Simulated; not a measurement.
# LaRu2SiSb, LDA: a self-consistent calculation at fixed positions

Program: an electronic-structure code (development build), plane waves with its own PAW datasets. The cell is a crystal's, with a point defect. It was generated, and needn't be a real material.

## Input

Lengths are in Å, energies in eV and positions fractional. Keys for the starting density, mixing and convergence are left out.

```yaml
crystal:
  lattice:
    - [0.00106, 4.588636, 0.026786]
    - [4.406739, 0.00106, -0.001128]
    - [2.20523, 2.263264, -5.230667]
  atoms:
    - { symbol: La, position: [0.013376, 0.995028, 0.970158] }
    - { symbol: Ru, position: [0.76376, 0.253069, 0.488655], spin: 2, spin_axis: [1.0, 0.0, 0.0] }
    - { symbol: Ru, position: [0.249696, 0.770451, 0.500928], spin: 2, spin_axis: [-0.5, 0.86602, 0.0] }
    - { symbol: Si, position: [0.370044, 0.366533, 0.263611] }
    - { symbol: Sb, position: [0.618461, 0.637626, 0.741852] }
kpoints:
  mp_grid: { grid: [4, 5, 4], shift: [0.0, 0.0, 0.0] }
magnetization:
  noncollinear: true
  spin_orbit: false
scf:
  occupations: { method: cold, width: 0.0156 }
hamiltonian:
  pseudopotentials: { kind: paw }
  xc: lda
basis:
  ecutwfc: 420
```

## Result

- Free energy: -24539.6779 eV per cell, -4907.9356 eV per atom (its zero depends on the PAW datasets)
- Energy extrapolated to zero smearing: -24539.6779 eV per cell
- Valence electrons: 62
- k-points at the start of the run: 42
- Spin: spinor wavefunctions, with every site's spin moment under 0.01 μB

Electrons near each atom are the smooth valence density's integral over a sphere (radii in Å: La 1.40, Ru 1.40, Si 1.40, Sb 1.40). The spheres may overlap, only waves up to 11 Å⁻¹ are summed, and the values aren't ionic charges.

| Atom | Electrons |
|---|---|
| La 1 | 8.15 |
| Ru 2 | 15.15 |
| Ru 3 | 15.16 |
| Si 4 | 3.41 |
| Sb 5 | 13.48 |

Long-wave Fourier components of the smooth valence density, as its integral over the cell times exp(-iG·r), in electrons:

| h k l | d, Å | Re | Im |
|---|---|---|---|
| 0 0 1 | 5.243 | -20.4 | 10.2 |
| 1 0 0 | 4.222 | -2.28 | 5.44 |
| 1 0 1 | 4.185 | -2.41 | -6.34 |
| 0 1 1 | 4.063 | -5.67 | -4.62 |
| 0 1 0 | 4.062 | -1.05 | 6.92 |
| 1 1 1 | 3.179 | -5.44 | 2.44 |
| 1 -1 0 | 3.178 | -5.49 | -0.06 |
| 1 0 -1 | 2.797 | 8.52 | 4.51 |
| 1 0 2 | 2.765 | 9.95 | -3.52 |
| 0 1 2 | 2.739 | 11.9 | -3.90 |
| 0 1 -1 | 2.738 | 10.1 | 4.06 |
| 1 1 0 | 2.728 | 20.3 | -9.62 |
| 1 -1 -1 | 2.728 | 21.1 | -8.38 |
| 1 1 2 | 2.709 | 19.8 | 7.48 |

This state isn't known to be the ground state.
